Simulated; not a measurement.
# Fe4Cl4O4Mo, r2SCAN: a self-consistent calculation at fixed positions

Program: an electronic-structure code (development build), plane waves with its own PAW datasets. The system is an isolated atom, molecule or cluster in a periodic box.

## Input

Lengths are in Å, energies in eV and positions fractional. Keys for the starting density, mixing and convergence are left out.

```yaml
crystal:
  lattice:
    - [15.199424, 0.0, 0.0]
    - [0.0, 15.199424, 0.0]
    - [0.0, 0.0, 15.199424]
  atoms:
    - { symbol: Fe, position: [0.5, 0.29145944, 0.414150227], spin: 4 }
    - { symbol: Cl, position: [0.5, 0.29145944, 0.592358354] }
    - { symbol: O, position: [0.5, 0.4120793, 0.434374452] }
    - { symbol: O, position: [0.5, 0.5879207, 0.434374452] }
    - { symbol: Cl, position: [0.29145944, 0.5, 0.407641646] }
    - { symbol: Fe, position: [0.5, 0.70854056, 0.414150227], spin: 4 }
    - { symbol: Mo, position: [0.5, 0.5, 0.5], spin: 2 }
    - { symbol: O, position: [0.4120793, 0.5, 0.565625548] }
    - { symbol: O, position: [0.5879207, 0.5, 0.565625548] }
    - { symbol: Cl, position: [0.5, 0.70854056, 0.592358354] }
    - { symbol: Fe, position: [0.29145944, 0.5, 0.585849773], spin: 4 }
    - { symbol: Cl, position: [0.70854056, 0.5, 0.407641646] }
    - { symbol: Fe, position: [0.70854056, 0.5, 0.585849773], spin: 4 }
kpoints:
  mp_grid: { grid: [1, 1, 1], shift: [0.0, 0.0, 0.0] }
magnetization:
  spin_polarized: true
scf:
  occupations: { method: fermi_dirac }
hamiltonian:
  pseudopotentials: { kind: paw }
  xc: r2scan
basis:
  ecutwfc: 500
```

## Result

- Free energy: -29510.8554 eV per cell, -2270.0658 eV per atom (its zero depends on the PAW datasets)
- Energy extrapolated to zero smearing: -29510.6816 eV per cell
- Valence electrons: 130
- k-points at the start of the run: 1
- Spin: collinear
- Total spin moment of the cell: about 17.3 μB

Electrons near each atom are the smooth valence density's integral over a sphere (radii in Å: Fe 1.40, Cl 1.28, O 0.95, Mo 1.40). The spheres may overlap, only waves up to 11 Å⁻¹ are summed, and the values aren't ionic charges. The spin moments are the program's own, from other spheres that don't overlap.

| Atom | Electrons | Spin moment, μB |
|---|---|---|
| Fe 1 | 14.97 | 3.17 |
| Cl 2 | 6.12 | 0.08 |
| O 3 | 5.95 | 0.09 |
| O 4 | 5.95 | 0.09 |
| Cl 5 | 6.12 | 0.08 |
| Fe 6 | 14.97 | 3.17 |
| Mo 7 | 15.69 | 0.04 |
| O 8 | 5.95 | 0.09 |
| O 9 | 5.95 | 0.09 |
| Cl 10 | 6.12 | 0.08 |
| Fe 11 | 14.97 | 3.17 |
| Cl 12 | 6.12 | 0.08 |
| Fe 13 | 14.97 | 3.17 |

Long-wave Fourier components of the smooth valence density, as its integral over the cell times exp(-iG·r), in electrons:

| h k l | d, Å | Re | Im |
|---|---|---|---|
| 0 0 1 | 15.199 | -112 | 0.00 |
| 0 1 0 | 15.199 | -92.2 | 0.00 |
| 1 0 0 | 15.199 | -92.2 | 0.00 |
| 0 1 1 | 10.748 | 80.4 | -6.40 |
| 0 1 -1 | 10.748 | 80.4 | 6.40 |
| 1 0 1 | 10.748 | 80.4 | 6.40 |
| 1 0 -1 | 10.748 | 80.4 | -6.40 |
| 1 1 0 | 10.748 | 56.0 | 0.00 |
| 1 -1 0 | 10.748 | 56.0 | 0.00 |
| 1 1 1 | 8.775 | -49.9 | 0.00 |
| 1 1 -1 | 8.775 | -49.9 | 0.00 |
| 1 -1 1 | 8.775 | -49.9 | 0.00 |
| 1 -1 -1 | 8.775 | -49.9 | 0.00 |
| 0 0 2 | 7.600 | 66.4 | 0.00 |

A later search on this cell and these settings reached a state 2.3 meV per atom lower, so the state above isn't the ground state.
